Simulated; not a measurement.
# SnSrCa2S4, a composed functional: a self-consistent calculation at fixed positions

Program: an electronic-structure code (development build), plane waves with its own PAW datasets. The cell is a known structure type with other elements put in, at an estimated volume, with no exact symmetry. It was generated, and needn't be a real material.

## Input

Lengths are in Å, energies in eV and positions fractional. Keys for the starting density, mixing and convergence are left out.

```yaml
crystal:
  lattice:
    - [-3.68328538, 3.60215852, 4.48285242]
    - [3.65833107, -3.62603708, 4.48194801]
    - [3.58369931, 3.52645101, -4.50293389]
  atoms:
    - { symbol: Sn, position: [0.037827, 0.04008, 0.031431] }
    - { symbol: Sr, position: [0.488876, 0.488818, 0.963101] }
    - { symbol: Ca, position: [0.25851, 0.713474, 0.50744] }
    - { symbol: Ca, position: [0.779796, 0.281756, 0.513907] }
    - { symbol: S, position: [0.052736, 0.988729, 0.403055] }
    - { symbol: S, position: [0.887189, 0.295784, 0.930912] }
    - { symbol: S, position: [0.647277, 0.677226, 0.592059] }
    - { symbol: S, position: [0.389466, 0.982956, 0.016123] }
kpoints:
  mp_grid: { grid: [3, 3, 4], shift: [0.5, 0.0, 0.0] }
magnetization:
  spin_polarized: false
scf:
  occupations: { method: fermi_dirac }
  lower_state_search: "off"
hamiltonian:
  pseudopotentials: { kind: paw }
  xc: { exchange: rpbe, correlation: lyp }
basis:
  ecutwfc: 420
```

## Result

- Free energy: -16860.2509 eV per cell, -2107.5314 eV per atom (its zero depends on the PAW datasets)
- Energy extrapolated to zero smearing: -16860.2019 eV per cell
- Valence electrons: 68
- k-points at the start of the run: 19
- Spin: not polarised

Electrons near each atom are the smooth valence density's integral over a sphere (radii in Å: Sn 1.40, Sr 1.40, Ca 1.40, S 1.32). The spheres may overlap, only waves up to 11 Å⁻¹ are summed, and the values aren't ionic charges.

| Atom | Electrons |
|---|---|
| Sn 1 | 12.34 |
| Sr 2 | 7.91 |
| Ca 3 | 8.55 |
| Ca 4 | 8.51 |
| S 5 | 5.35 |
| S 6 | 5.50 |
| S 7 | 5.38 |
| S 8 | 5.40 |

Long-wave Fourier components of the smooth valence density, as its integral over the cell times exp(-iG·r), in electrons:

| h k l | d, Å | Re | Im |
|---|---|---|---|
| 1 0 -1 | 5.648 | 6.52 | 0.96 |
| 0 1 0 | 5.617 | 6.72 | -2.86 |
| 0 1 -1 | 5.594 | 8.79 | -1.83 |
| 1 0 0 | 5.563 | 6.45 | -0.97 |
| 1 -1 0 | 5.151 | 4.31 | 1.14 |
| 0 0 1 | 5.010 | 3.55 | 1.81 |
| 1 1 -1 | 4.482 | -3.69 | -3.25 |
| 1 -1 -1 | 3.620 | 17.9 | 1.19 |
| 1 -1 1 | 3.563 | 13.4 | -3.57 |
| 2 0 -1 | 3.381 | 26.1 | 7.20 |
| 0 2 -1 | 3.381 | 23.8 | 6.56 |
| 1 1 -2 | 3.354 | 24.9 | -13.5 |
| 1 1 0 | 3.327 | 25.3 | -13.7 |
| 2 -1 -1 | 3.070 | 2.41 | 6.69 |

This state isn't known to be the ground state.
